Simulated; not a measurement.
# CaW, LDA: a self-consistent calculation at fixed positions

Program: an electronic-structure code (development build), plane waves with its own PAW datasets. The cell is a known structure type with other elements put in, at an estimated volume. It was generated, and needn't be a real material.

## Input

Lengths are in Å, energies in eV and positions fractional. Keys for the starting density, mixing and convergence are left out.

```yaml
crystal:
  lattice:
    - [0.0, 2.64485357, 2.64485357]
    - [2.64485357, 0.0, 2.64485357]
    - [2.64485357, 2.64485357, 0.0]
  atoms:
    - { symbol: Ca, position: [0.0, 0.0, 0.0] }
    - { symbol: W, position: [0.5, 0.5, 0.5], spin: 1, spin_axis: [1.0, 0.0, 0.0] }
kpoints:
  mp_grid: { grid: [6, 6, 6], shift: [0.0, 0.0, 0.0] }
magnetization:
  noncollinear: true
  spin_orbit: false
  spin_spiral: { q: [-0.466, -0.341, -0.089] }
scf:
  occupations: { method: methfessel_paxton, width: 0.0628 }
hamiltonian:
  pseudopotentials: { kind: paw }
  xc: lda
basis:
  ecutwfc: 420
```

## Result

- Free energy: -11896.7332 eV per cell, -5948.3666 eV per atom (its zero depends on the PAW datasets)
- Energy extrapolated to zero smearing: -11896.7332 eV per cell
- Valence electrons: 24
- k-points at the start of the run: 112
- Spin: spinor wavefunctions, with every site's spin moment under 0.01 μB

Electrons near each atom are the smooth valence density's integral over a sphere (radii in Å: Ca 1.40, W 1.40). The spheres may overlap, only waves up to 11 Å⁻¹ are summed, and the values aren't ionic charges.

| Atom | Electrons |
|---|---|
| Ca 1 | 9.36 |
| W 2 | 12.46 |

Long-wave Fourier components of the smooth valence density, as its integral over the cell times exp(-iG·r), in electrons:

| h k l | d, Å | Re | Im |
|---|---|---|---|
| 0 0 1 | 3.054 | -1.69 | 0.00 |
| 0 1 0 | 3.054 | -1.69 | 0.00 |
| 1 0 0 | 3.054 | -1.69 | 0.00 |
| 1 1 1 | 3.054 | -1.69 | 0.00 |
| 0 1 1 | 2.645 | 11.3 | 0.00 |
| 1 0 1 | 2.645 | 11.3 | 0.00 |
| 1 1 0 | 2.645 | 11.3 | 0.00 |
| 0 1 -1 | 1.870 | 6.63 | 0.00 |
| 1 0 -1 | 1.870 | 6.63 | 0.00 |
| 1 1 2 | 1.870 | 6.64 | 0.00 |
| 1 2 1 | 1.870 | 6.64 | 0.00 |
| 1 -1 0 | 1.870 | 6.63 | 0.00 |
| 2 1 1 | 1.870 | 6.63 | 0.00 |
| 0 1 2 | 1.595 | 0.07 | 0.00 |

This state isn't known to be the ground state.
